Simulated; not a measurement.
# Li4V2Sn2Se8, r2SCAN: a self-consistent calculation at fixed positions

Program: an electronic-structure code (development build), plane waves with its own PAW datasets. The cell is a known structure type with other elements put in, at an estimated volume. It was generated, and needn't be a real material.

## Input

Lengths are in Å, energies in eV and positions fractional. Keys for the starting density, mixing and convergence are left out.

```yaml
crystal:
  lattice:
    - [6.663626, 0.0, 0.0]
    - [0.0, 7.008032, 0.0]
    - [-0.007237, 0.0, 8.297036]
  atoms:
    - { symbol: Li, position: [0.375, 0.159, 0.358] }
    - { symbol: Li, position: [0.875, 0.841, 0.858] }
    - { symbol: Li, position: [0.371, 0.6693, 0.092] }
    - { symbol: Li, position: [0.871, 0.3307, 0.592] }
    - { symbol: V, position: [0.36664, 0.67509, 0.61002] }
    - { symbol: V, position: [0.86664, 0.32491, 0.11002] }
    - { symbol: Sn, position: [0.86643, 0.82667, 0.35889] }
    - { symbol: Sn, position: [0.36643, 0.17333, 0.85889] }
    - { symbol: Se, position: [0.48956, 0.8181, 0.36109] }
    - { symbol: Se, position: [0.98956, 0.1819, 0.86109] }
    - { symbol: Se, position: [0.48933, 0.343, 0.61073] }
    - { symbol: Se, position: [0.98933, 0.657, 0.11073] }
    - { symbol: Se, position: [0.48955, 0.83501, 0.8544] }
    - { symbol: Se, position: [0.98955, 0.16499, 0.3544] }
    - { symbol: Se, position: [0.997, 0.67102, 0.60871] }
    - { symbol: Se, position: [0.497, 0.32898, 0.10871] }
kpoints:
  mp_grid: { grid: [3, 3, 2], shift: [0.5, 0.5, 0.5] }
magnetization:
  spin_polarized: false
scf:
  occupations: { method: fermi_dirac }
  lower_state_search: "off"
hamiltonian:
  pseudopotentials: { kind: paw }
  xc: r2scan
basis:
  ecutwfc: 500
```

## Result

- Free energy: -62568.5803 eV per cell, -3910.5363 eV per atom (its zero depends on the PAW datasets)
- Energy extrapolated to zero smearing: -62568.4026 eV per cell
- Valence electrons: 194
- k-points at the start of the run: 6
- Spin: not polarised

Electrons near each atom are the smooth valence density's integral over a sphere (radii in Å: Li 1.40, V 1.40, Sn 1.40, Se 1.40). The spheres may overlap, only waves up to 11 Å⁻¹ are summed, and the values aren't ionic charges.

| Atom | Electrons |
|---|---|
| Li 1 | 2.78 |
| Li 2 | 2.78 |
| Li 3 | 2.82 |
| Li 4 | 2.82 |
| V 5 | 12.07 |
| V 6 | 12.07 |
| Sn 7 | 12.39 |
| Sn 8 | 12.39 |
| Se 9 | 15.18 |
| Se 10 | 15.18 |
| Se 11 | 15.16 |
| Se 12 | 15.16 |
| Se 13 | 15.19 |
| Se 14 | 15.19 |
| Se 15 | 15.18 |
| Se 16 | 15.18 |

Long-wave Fourier components of the smooth valence density, as its integral over the cell times exp(-iG·r), in electrons:

| h k l | d, Å | Re | Im |
|---|---|---|---|
| 0 1 0 | 7.008 | -2.05 | 0.00 |
| 0 1 1 | 5.354 | 2.09 | -24.5 |
| 0 1 -1 | 5.354 | -2.09 | -24.5 |
| 1 0 -1 | 5.198 | -17.8 | 19.7 |
| 1 0 1 | 5.193 | 21.3 | -15.2 |
| 1 1 0 | 4.829 | 1.10 | -1.35 |
| 1 -1 0 | 4.829 | -1.10 | 1.35 |
| 1 1 -1 | 4.175 | -9.21 | -6.67 |
| 1 -1 -1 | 4.175 | -9.21 | -6.67 |
| 1 1 1 | 4.173 | -8.49 | -9.28 |
| 1 -1 1 | 4.173 | -8.49 | -9.28 |
| 0 0 2 | 4.149 | -0.73 | 0.09 |
| 0 1 2 | 3.570 | -14.1 | 66.8 |
| 0 1 -2 | 3.570 | -14.1 | -66.8 |

This state isn't known to be the ground state.
